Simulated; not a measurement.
# Ba2WNiO6, PBE: a self-consistent calculation at fixed positions

Program: an electronic-structure code (development build), plane waves with its own PAW datasets. The cell matches entry 1541639 of the Crystallography Open Database, at 0.997 times its volume per atom.

## Input

Lengths are in Å, energies in eV and positions fractional. Keys for the starting density, mixing and convergence are left out.

```yaml
crystal:
  lattice:
    - [0.0, 4.028177, 4.028177]
    - [4.028177, 0.0, 4.028177]
    - [4.028177, 4.028177, 0.0]
  atoms:
    - { symbol: Ba, position: [0.25, 0.25, 0.25] }
    - { symbol: Ba, position: [0.75, 0.75, 0.75] }
    - { symbol: W, position: [0.0, 0.0, 0.0] }
    - { symbol: Ni, position: [0.5, 0.5, 0.5] }
    - { symbol: O, position: [0.753, 0.247, 0.247] }
    - { symbol: O, position: [0.247, 0.753, 0.247] }
    - { symbol: O, position: [0.247, 0.753, 0.753] }
    - { symbol: O, position: [0.753, 0.247, 0.753] }
    - { symbol: O, position: [0.247, 0.247, 0.753] }
    - { symbol: O, position: [0.753, 0.753, 0.247] }
kpoints:
  mp_grid: { grid: [4, 4, 4], shift: [0.0, 0.0, 0.0] }
magnetization:
  spin_polarized: false
scf:
  occupations: { method: fermi_dirac }
  lower_state_search: "off"
hamiltonian:
  pseudopotentials: { kind: paw }
  xc: pbe
total_charge: 2
basis:
  ecutwfc: 420
```

## Result

- Free energy: -31557.6020 eV per cell, -3155.7602 eV per atom (its zero depends on the PAW datasets)
- Energy extrapolated to zero smearing: -31557.4874 eV per cell
- Valence electrons: 86
- k-points at the start of the run: 8
- Spin: not polarised

Electrons near each atom are the smooth valence density's integral over a sphere (radii in Å: Ba 1.40, W 1.40, Ni 1.38, O 0.95). The spheres may overlap, only waves up to 11 Å⁻¹ are summed, and the values aren't ionic charges.

| Atom | Electrons |
|---|---|
| Ba 1 | 7.32 |
| Ba 2 | 7.32 |
| W 3 | 12.71 |
| Ni 4 | 17.52 |
| O 5 | 5.59 |
| O 6 | 5.59 |
| O 7 | 5.59 |
| O 8 | 5.59 |
| O 9 | 5.59 |
| O 10 | 5.59 |

Long-wave Fourier components of the smooth valence density, as its integral over the cell times exp(-iG·r), in electrons:

| h k l | d, Å | Re | Im |
|---|---|---|---|
| 0 0 1 | 4.651 | -4.85 | 0.00 |
| 0 1 0 | 4.651 | -4.85 | 0.00 |
| 1 0 0 | 4.651 | -4.85 | 0.00 |
| 1 1 1 | 4.651 | -4.85 | 0.00 |
| 0 1 1 | 4.028 | 23.6 | 0.00 |
| 1 0 1 | 4.028 | 23.6 | 0.00 |
| 1 1 0 | 4.028 | 23.6 | 0.00 |
| 0 1 -1 | 2.848 | 17.3 | 0.00 |
| 1 0 -1 | 2.848 | 17.3 | 0.00 |
| 1 1 2 | 2.848 | 17.3 | 0.00 |
| 1 -1 0 | 2.848 | 17.3 | 0.00 |
| 1 2 1 | 2.848 | 17.3 | 0.00 |
| 2 1 1 | 2.848 | 17.3 | 0.00 |
| 1 1 -1 | 2.429 | -6.68 | 0.00 |

This state isn't known to be the ground state.
